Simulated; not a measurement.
# SCu2, B3LYP: a self-consistent calculation at fixed positions

Program: an electronic-structure code (development build), plane waves with its own PAW datasets. The system is an isolated atom, molecule or cluster in a periodic box.

## Input

Lengths are in Å, energies in eV and positions fractional. Keys for the starting density, mixing and convergence are left out.

```yaml
crystal:
  lattice:
    - [11.413547, 0.0, 0.0]
    - [0.0, 11.413547, 0.0]
    - [0.0, 0.0, 11.413547]
  atoms:
    - { symbol: S, position: [0.5, 0.5, 0.5] }
    - { symbol: Cu, position: [0.675107998, 0.5, 0.37982399], spin: 1 }
    - { symbol: Cu, position: [0.324892002, 0.5, 0.37982399], spin: 1 }
kpoints:
  mp_grid: { grid: [1, 1, 1], shift: [0, 0, 0] }
magnetization:
  spin_polarized: true
scf:
  occupations: { method: fermi_dirac }
hamiltonian:
  pseudopotentials: { kind: paw }
  xc: b3lyp
basis:
  ecutwfc: 420
```

## Result

- Free energy: -14167.7055 eV per cell, -4722.5685 eV per atom (its zero depends on the PAW datasets)
- Valence electrons: 44
- k-points at the start of the run: 1
- Spin: collinear, with every site's spin moment under 0.01 μB

Electrons near each atom are the smooth valence density's integral over a sphere (radii in Å: S 1.32, Cu 1.40). The spheres may overlap, only waves up to 11 Å⁻¹ are summed, and the values aren't ionic charges.

| Atom | Electrons |
|---|---|
| S 1 | 5.05 |
| Cu 2 | 17.99 |
| Cu 3 | 17.99 |

Long-wave Fourier components of the smooth valence density, as its integral over the cell times exp(-iG·r), in electrons:

| h k l | d, Å | Re | Im |
|---|---|---|---|
| 0 0 1 | 11.414 | -32.9 | -25.1 |
| 0 1 0 | 11.414 | -42.7 | 0.00 |
| 1 0 0 | 11.414 | -22.9 | 0.00 |
| 0 1 1 | 8.071 | 31.9 | 24.7 |
| 0 1 -1 | 8.071 | 31.9 | -24.7 |
| 1 0 1 | 8.071 | 17.7 | 11.3 |
| 1 0 -1 | 8.071 | 17.7 | -11.3 |
| 1 1 0 | 8.071 | 22.1 | 0.00 |
| 1 -1 0 | 8.071 | 22.1 | 0.00 |
| 1 1 1 | 6.590 | -17.1 | -11.1 |
| 1 1 -1 | 6.590 | -17.1 | 11.1 |
| 1 -1 1 | 6.590 | -17.1 | -11.1 |
| 1 -1 -1 | 6.590 | -17.1 | 11.1 |
| 0 0 2 | 5.707 | 7.23 | 34.7 |

This state isn't known to be the ground state.
